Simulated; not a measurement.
# Hf4CuSi4, a composed functional: a self-consistent calculation at fixed positions

Program: an electronic-structure code (development build), plane waves with its own PAW datasets. The cell is strained, with displaced atoms. It was generated, and needn't be a real material.

## Input

Lengths are in Å, energies in eV and positions fractional. Keys for the starting density, mixing and convergence are left out.

```yaml
crystal:
  lattice:
    - [-0.013545, 3.897746, -0.012019]
    - [4.909392, -1.966382, 0.104907]
    - [-2.094681, 1.981815, -8.474287]
  atoms:
    - { symbol: Hf, position: [0.13245, 0.836866, 0.629127] }
    - { symbol: Hf, position: [0.910349, 0.151158, 0.382033] }
    - { symbol: Hf, position: [0.765423, 0.355826, 0.850159] }
    - { symbol: Hf, position: [0.248626, 0.660343, 0.161362] }
    - { symbol: Cu, position: [0.969893, 0.045255, 0.004864] }
    - { symbol: Si, position: [0.353817, 0.379995, 0.613729] }
    - { symbol: Si, position: [0.612015, 0.60704, 0.391895] }
    - { symbol: Si, position: [0.469402, 0.76731, 0.84585] }
    - { symbol: Si, position: [0.552586, 0.24473, 0.163829] }
kpoints:
  mp_grid: { grid: [3, 2, 1], shift: [0, 0, 0] }
magnetization:
  spin_polarized: false
scf:
  occupations: { method: fermi_dirac, width: 0.0758 }
hamiltonian:
  pseudopotentials: { kind: paw }
  xc:
    exchange: pbe
    correlation: pbe
    exx: { coeff: 0.338, omega: 0.194 }
basis:
  ecutwfc: 420
```

## Result

The hybrid ran on the mesh above. Its free energy and density were then corrected to a 5×4×2 mesh, by adding the change that a PBE run showed between the two meshes.

- Free energy: -72063.0956 eV per cell, -8007.0106 eV per atom (its zero depends on the PAW datasets)
- Valence electrons: 139
- k-points at the start of the run: 4
- Spin: not polarised

Electrons near each atom are the smooth valence density's integral over a sphere (radii in Å: Hf 1.40, Cu 1.40, Si 1.40). The spheres may overlap, only waves up to 11 Å⁻¹ are summed, and the values aren't ionic charges.

| Atom | Electrons |
|---|---|
| Hf 1 | 23.89 |
| Hf 2 | 23.90 |
| Hf 3 | 23.84 |
| Hf 4 | 23.83 |
| Cu 5 | 18.81 |
| Si 6 | 3.68 |
| Si 7 | 3.71 |
| Si 8 | 3.62 |
| Si 9 | 3.75 |

Long-wave Fourier components of the smooth valence density, as its integral over the cell times exp(-iG·r), in electrons:

| h k l | d, Å | Re | Im |
|---|---|---|---|
| 0 0 1 | 8.424 | 9.20 | -0.34 |
| 0 1 0 | 4.736 | 11.9 | -2.75 |
| 0 1 -1 | 4.678 | -13.6 | -3.00 |
| 0 0 2 | 4.212 | 0.62 | 0.15 |
| 0 1 1 | 3.736 | -8.74 | -5.99 |
| 0 1 -2 | 3.652 | -32.7 | -7.22 |
| 1 -1 1 | 3.609 | 36.4 | 0.65 |
| 1 0 0 | 3.587 | 41.4 | -1.12 |
| 1 -1 0 | 3.458 | -20.3 | 7.86 |
| 1 0 1 | 3.454 | -16.2 | 5.88 |
| 1 -1 2 | 3.193 | 6.93 | 13.0 |
| 1 0 -1 | 3.166 | 8.06 | 6.70 |
| 1 0 2 | 2.909 | -38.7 | 9.62 |
| 1 -1 -1 | 2.903 | -39.0 | 8.42 |

This state isn't known to be the ground state.
